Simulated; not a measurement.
# F6Ag2Cs2, r2SCAN: a self-consistent calculation at fixed positions

Program: an electronic-structure code (development build), plane waves with its own PAW datasets. The cell matches entry 1509275 of the Crystallography Open Database, at 1.012 times its volume per atom.

## Input

Lengths are in Å, energies in eV and positions fractional. Keys for the starting density, mixing and convergence are left out.

```yaml
crystal:
  lattice:
    - [-3.256872, 3.256872, 4.276245]
    - [3.256872, -3.256872, 4.276245]
    - [3.256872, 3.256872, -4.276245]
  atoms:
    - { symbol: F, position: [0.73, 0.23, 0.96] }
    - { symbol: F, position: [0.23, 0.27, 0.5] }
    - { symbol: F, position: [0.27, 0.77, 0.04] }
    - { symbol: F, position: [0.77, 0.73, 0.5] }
    - { symbol: Ag, position: [0.5, 0.0, 0.5] }
    - { symbol: Ag, position: [0.0, 0.5, 0.5] }
    - { symbol: Cs, position: [0.25, 0.25, 0.0] }
    - { symbol: Cs, position: [0.75, 0.75, 0.0] }
    - { symbol: F, position: [0.75, 0.25, 0.5] }
    - { symbol: F, position: [0.25, 0.75, 0.5] }
kpoints:
  mp_grid: { grid: [4, 4, 4], shift: [0.5, 0.5, 0.5] }
magnetization:
  spin_polarized: false
scf:
  occupations: { method: cold, width: 0.0403 }
  lower_state_search: "off"
hamiltonian:
  pseudopotentials: { kind: paw }
  xc: r2scan
basis:
  ecutwfc: 500
```

## Result

- Free energy: -31441.6106 eV per cell, -3144.1611 eV per atom (its zero depends on the PAW datasets)
- Energy extrapolated to zero smearing: -31441.6097 eV per cell
- Valence electrons: 98
- k-points at the start of the run: 11
- Spin: not polarised

Electrons near each atom are the smooth valence density's integral over a sphere (radii in Å: F 0.96, Ag 1.40, Cs 1.40). The spheres may overlap, only waves up to 11 Å⁻¹ are summed, and the values aren't ionic charges.

| Atom | Electrons |
|---|---|
| F 1 | 6.68 |
| F 2 | 6.68 |
| F 3 | 6.68 |
| F 4 | 6.68 |
| Ag 5 | 17.92 |
| Ag 6 | 17.92 |
| Cs 7 | 6.69 |
| Cs 8 | 6.69 |
| F 9 | 6.69 |
| F 10 | 6.69 |

Long-wave Fourier components of the smooth valence density, as its integral over the cell times exp(-iG·r), in electrons:

| h k l | d, Å | Re | Im |
|---|---|---|---|
| 0 0 1 | 4.606 | -33.4 | 0.00 |
| 1 -1 0 | 4.606 | -33.4 | 0.00 |
| 1 1 -1 | 4.276 | 32.8 | 0.00 |
| 1 -1 -1 | 3.257 | 22.6 | 0.00 |
| 1 -1 1 | 3.257 | 22.6 | 0.00 |
| 0 2 -1 | 3.134 | -21.4 | 0.00 |
| 1 1 0 | 3.134 | -21.4 | 0.00 |
| 1 1 -2 | 3.134 | -21.4 | 0.00 |
| 2 0 -1 | 3.134 | -21.4 | 0.00 |
| 0 1 1 | 2.757 | 5.12 | 0.00 |
| 0 1 -2 | 2.757 | -5.12 | 0.00 |
| 1 0 1 | 2.757 | -5.12 | 0.00 |
| 1 0 -2 | 2.757 | 5.12 | 0.00 |
| 1 -2 0 | 2.757 | -5.12 | 0.00 |

This state isn't known to be the ground state.
